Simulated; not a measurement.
# Co2Nb2O8, r2SCAN: a self-consistent calculation at fixed positions

Program: an electronic-structure code (development build), plane waves with its own PAW datasets. The cell matches entry 2002264 of the Crystallography Open Database, at 1.039 times its volume per atom.

## Input

Lengths are in Å, energies in eV and positions fractional. Keys for the starting density, mixing and convergence are left out.

```yaml
crystal:
  lattice:
    - [0.0, 3.797402, 0.0]
    - [6.142797, -1.898701, 0.0]
    - [1.994451, 0.0, -6.287319]
  atoms:
    - { symbol: Co, position: [0.1947, 0.3894, 0.1998] }
    - { symbol: Co, position: [0.8053, 0.6106, 0.8002] }
    - { symbol: Nb, position: [0.1026, 0.2052, 0.7678] }
    - { symbol: Nb, position: [0.8974, 0.7948, 0.2322] }
    - { symbol: O, position: [0.263, 0.526, 0.857] }
    - { symbol: O, position: [0.737, 0.474, 0.143] }
    - { symbol: O, position: [0.36, 0.72, 0.202] }
    - { symbol: O, position: [0.64, 0.28, 0.798] }
    - { symbol: O, position: [0.059, 0.118, 0.133] }
    - { symbol: O, position: [0.941, 0.882, 0.867] }
    - { symbol: O, position: [0.137, 0.274, 0.488] }
    - { symbol: O, position: [0.863, 0.726, 0.512] }
kpoints:
  mp_grid: { grid: [5, 3, 3], shift: [0.0, 0.5, 0.0] }
magnetization:
  spin_polarized: false
scf:
  occupations: { method: fermi_dirac }
  lower_state_search: "off"
hamiltonian:
  pseudopotentials: { kind: paw }
  xc: r2scan
basis:
  ecutwfc: 500
```

## Result

- Free energy: -23943.6204 eV per cell, -1995.3017 eV per atom (its zero depends on the PAW datasets)
- Energy extrapolated to zero smearing: -23943.6174 eV per cell
- Valence electrons: 108
- k-points at the start of the run: 23
- Spin: not polarised

Electrons near each atom are the smooth valence density's integral over a sphere (radii in Å: Co 1.39, Nb 1.40, O 0.95). The spheres may overlap, only waves up to 11 Å⁻¹ are summed, and the values aren't ionic charges.

| Atom | Electrons |
|---|---|
| Co 1 | 17.43 |
| Co 2 | 17.43 |
| Nb 3 | 12.21 |
| Nb 4 | 12.21 |
| O 5 | 5.67 |
| O 6 | 5.67 |
| O 7 | 5.82 |
| O 8 | 5.82 |
| O 9 | 5.80 |
| O 10 | 5.80 |
| O 11 | 5.83 |
| O 12 | 5.83 |

Long-wave Fourier components of the smooth valence density, as its integral over the cell times exp(-iG·r), in electrons:

| h k l | d, Å | Re | Im |
|---|---|---|---|
| 0 0 1 | 6.287 | 18.7 | 0.00 |
| 0 1 0 | 5.855 | -24.3 | 0.00 |
| 0 1 1 | 5.127 | -3.64 | 0.00 |
| 0 1 -1 | 3.756 | -7.39 | 0.00 |
| 1 0 0 | 3.612 | 30.2 | 0.00 |
| 1 -1 0 | 3.612 | 30.2 | 0.00 |
| 1 0 1 | 3.267 | -15.7 | 0.00 |
| 1 -1 -1 | 3.267 | -15.7 | 0.00 |
| 0 1 2 | 3.203 | 5.57 | 0.00 |
| 0 0 2 | 3.144 | -35.3 | 0.00 |
| 0 2 1 | 3.027 | 35.0 | 0.00 |
| 1 0 -1 | 3.013 | 18.2 | 0.00 |
| 1 -1 1 | 3.013 | 18.2 | 0.00 |
| 0 2 0 | 2.928 | -14.2 | 0.00 |

This state isn't known to be the ground state.
